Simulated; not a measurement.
# Ge2TiY2, PBEsol: a self-consistent calculation at fixed positions

Program: an electronic-structure code (development build), plane waves with its own PAW datasets. The cell is a crystal's, with a point defect. It was generated, and needn't be a real material.

## Input

Lengths are in Å, energies in eV and positions fractional. Keys for the starting density, mixing and convergence are left out.

```yaml
crystal:
  lattice:
    - [0.023394, 4.138973, 0.009879]
    - [4.08024, 0.023394, 0.038777]
    - [1.978755, 2.062569, -7.66877]
  atoms:
    - { symbol: Ge, position: [0.140244, 0.157284, 0.756237] }
    - { symbol: Ge, position: [0.894345, 0.870323, 0.277917] }
    - { symbol: Ti, position: [0.430553, 0.958313, 0.986074] }
    - { symbol: "Y", position: [0.283111, 0.355376, 0.340665] }
    - { symbol: "Y", position: [0.608056, 0.634669, 0.659456] }
kpoints:
  mp_grid: { grid: [5, 5, 3], shift: [0.0, 0.5, 0.5] }
magnetization:
  spin_polarized: false
scf:
  occupations: { method: gaussian, width: 0.0974 }
  lower_state_search: "off"
hamiltonian:
  pseudopotentials: { kind: paw }
  xc: pbesol
basis:
  ecutwfc: 420
```

## Result

- Free energy: -18571.9585 eV per cell, -3714.3917 eV per atom (its zero depends on the PAW datasets)
- Energy extrapolated to zero smearing: -18571.9417 eV per cell
- Valence electrons: 62
- k-points at the start of the run: 38
- Spin: not polarised

Electrons near each atom are the smooth valence density's integral over a sphere (radii in Å: Ge 1.40, Ti 1.40, Y 1.40). The spheres may overlap, only waves up to 11 Å⁻¹ are summed, and the values aren't ionic charges.

| Atom | Electrons |
|---|---|
| Ge 1 | 13.10 |
| Ge 2 | 13.02 |
| Ti 3 | 10.62 |
| Y 4 | 8.91 |
| Y 5 | 8.93 |

Long-wave Fourier components of the smooth valence density, as its integral over the cell times exp(-iG·r), in electrons:

| h k l | d, Å | Re | Im |
|---|---|---|---|
| 0 0 1 | 7.692 | -1.19 | 1.15 |
| 1 0 0 | 4.001 | 1.30 | -7.94 |
| 1 0 1 | 3.992 | 1.01 | -9.64 |
| 0 1 0 | 3.962 | 13.4 | 0.74 |
| 0 1 1 | 3.925 | 20.2 | -0.38 |
| 0 0 2 | 3.846 | -18.5 | 6.23 |
| 1 0 -1 | 3.228 | -11.6 | 1.26 |
| 0 1 -1 | 3.222 | 1.95 | 1.29 |
| 1 0 2 | 3.213 | -11.0 | 4.58 |
| 0 1 2 | 3.163 | 3.62 | 7.81 |
| 1 1 1 | 2.922 | 22.2 | -7.24 |
| 1 -1 0 | 2.889 | 21.2 | 1.24 |
| 1 1 0 | 2.747 | -9.94 | -5.02 |
| 1 1 2 | 2.716 | -11.1 | -7.27 |

This state isn't known to be the ground state.
